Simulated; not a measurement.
# Ti2Ge4, HSE06: a self-consistent calculation at fixed positions

Program: an electronic-structure code (development build), plane waves with its own PAW datasets. The cell is a known structure type with other elements put in, then strained and with its atoms displaced. It was generated, and needn't be a real material.

## Input

Lengths are in Å, energies in eV and positions fractional. Keys for the starting density, mixing and convergence are left out.

```yaml
crystal:
  lattice:
    - [-4.29992, 2.494927, -0.027267]
    - [0.019808, 2.480466, 4.462539]
    - [4.30073, 2.496323, 0.01025]
  atoms:
    - { symbol: Ti, position: [0.948536, 0.026795, 0.014735] }
    - { symbol: Ti, position: [0.660174, 0.518647, 0.17408] }
    - { symbol: Ge, position: [0.628493, 0.020149, 0.25751] }
    - { symbol: Ge, position: [0.303325, 0.006958, 0.595219] }
    - { symbol: Ge, position: [0.054564, 0.513393, 0.895773] }
    - { symbol: Ge, position: [0.39677, 0.493836, 0.519708] }
kpoints:
  mp_grid: { grid: [3, 2, 3], shift: [0, 0, 0] }
magnetization:
  spin_polarized: false
scf:
  occupations: { method: fermi_dirac }
hamiltonian:
  pseudopotentials: { kind: paw }
  xc: hse06
basis:
  ecutwfc: 420
```

## Result

The hybrid ran on the mesh above. Its free energy and density were then corrected to a 5×4×5 mesh, by adding the change that a PBE run showed between the two meshes.

- Free energy: -22182.7669 eV per cell, -3697.1278 eV per atom (its zero depends on the PAW datasets)
- Valence electrons: 80
- k-points at the start of the run: 10
- Spin: not polarised

Electrons near each atom are the smooth valence density's integral over a sphere (radii in Å: Ti 1.40, Ge 1.40). The spheres may overlap, only waves up to 11 Å⁻¹ are summed, and the values aren't ionic charges.

| Atom | Electrons |
|---|---|
| Ti 1 | 11.11 |
| Ti 2 | 11.03 |
| Ge 3 | 13.13 |
| Ge 4 | 13.07 |
| Ge 5 | 13.07 |
| Ge 6 | 13.14 |

Long-wave Fourier components of the smooth valence density, as its integral over the cell times exp(-iG·r), in electrons:

| h k l | d, Å | Re | Im |
|---|---|---|---|
| 0 1 0 | 4.471 | -0.12 | -1.92 |
| 1 0 -1 | 4.300 | 2.75 | 4.04 |
| 1 0 0 | 3.903 | -6.03 | -2.62 |
| 0 0 1 | 3.890 | 0.93 | -5.30 |
| 0 1 1 | 3.886 | -3.65 | -5.28 |
| 1 1 0 | 3.872 | 0.31 | 3.65 |
| 1 -1 -1 | 3.113 | -8.64 | 8.40 |
| 1 1 -1 | 3.086 | -6.53 | 6.58 |
| 1 1 1 | 2.496 | 1.07 | -1.50 |
| 1 -1 0 | 2.464 | -1.22 | 2.44 |
| 0 1 -1 | 2.455 | -1.85 | 5.72 |
| 0 2 1 | 2.451 | -3.18 | -6.74 |
| 1 2 0 | 2.441 | -2.53 | -4.63 |
| 2 0 -1 | 2.401 | 25.3 | -17.7 |

This state isn't known to be the ground state.
